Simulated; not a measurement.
# Ag2Te4Ga2, r2SCAN: a self-consistent calculation at fixed positions

Program: an electronic-structure code (development build), plane waves with its own PAW datasets. The cell is a slab in vacuum. It was generated, and needn't be a real material.

## Input

Lengths are in Å, energies in eV and positions fractional. Keys for the starting density, mixing and convergence are left out.

```yaml
crystal:
  lattice:
    - [6.049611, 0.0, 0.0]
    - [3.070961, 6.53783, 0.0]
    - [0.0, 0.0, 21.80491153]
  atoms:
    - { symbol: Ag, position: [0.940678, 0.261627, 0.55186496] }
    - { symbol: Ag, position: [0.568013, 0.912333, 0.61017957] }
    - { symbol: Te, position: [0.893694, 0.734038, 0.38982043] }
    - { symbol: Te, position: [0.968203, 0.594566, 0.57408584] }
    - { symbol: Te, position: [0.264823, 0.961043, 0.50980991] }
    - { symbol: Te, position: [0.538448, 0.394892, 0.4510525] }
    - { symbol: Ga, position: [0.456244, 0.074281, 0.42530177] }
    - { symbol: Ga, position: [0.17858, 0.688797, 0.47816303] }
kpoints:
  mp_grid: { grid: [4, 3, 1], shift: [0.5, 0.5, 0.0] }
magnetization:
  spin_polarized: false
scf:
  occupations: { method: fermi_dirac }
  lower_state_search: "off"
hamiltonian:
  pseudopotentials: { kind: paw }
  xc: r2scan
efield:
  axis: 3
  dipole_correction: true
basis:
  ecutwfc: 500
```

## Result

- Free energy: -50765.4946 eV per cell, -6345.6868 eV per atom (its zero depends on the PAW datasets)
- Energy extrapolated to zero smearing: -50765.4790 eV per cell
- Valence electrons: 128
- k-points at the start of the run: 6
- Spin: not polarised

Electrons near each atom are the smooth valence density's integral over a sphere (radii in Å: Ag 1.40, Te 1.40, Ga 1.40). The spheres may overlap, only waves up to 11 Å⁻¹ are summed, and the values aren't ionic charges.

| Atom | Electrons |
|---|---|
| Ag 1 | 18.21 |
| Ag 2 | 17.94 |
| Te 3 | 14.08 |
| Te 4 | 14.22 |
| Te 5 | 14.44 |
| Te 6 | 14.19 |
| Ga 7 | 11.86 |
| Ga 8 | 12.47 |

Long-wave Fourier components of the smooth valence density, as its integral over the cell times exp(-iG·r), in electrons:

| h k l | d, Å | Re | Im |
|---|---|---|---|
| 0 0 1 | 21.805 | -114 | 3.61 |
| 0 0 2 | 10.902 | 76.9 | -5.96 |
| 0 0 3 | 7.268 | -32.6 | 6.15 |
| 0 1 0 | 6.538 | 8.67 | 14.3 |
| 0 1 1 | 6.262 | -4.99 | -5.20 |
| 0 1 -1 | 6.262 | -7.79 | -14.3 |
| 0 1 2 | 5.607 | -1.27 | -7.16 |
| 0 1 -2 | 5.607 | 3.07 | 5.17 |
| 1 1 0 | 5.505 | -22.5 | -0.18 |
| 1 0 0 | 5.476 | 4.02 | 0.62 |
| 0 0 4 | 5.451 | -3.67 | -4.04 |
| 1 1 1 | 5.338 | 29.5 | -5.94 |
| 1 1 -1 | 5.338 | 0.20 | 10.4 |
| 1 0 1 | 5.311 | -7.56 | 5.77 |

This state isn't known to be the ground state.
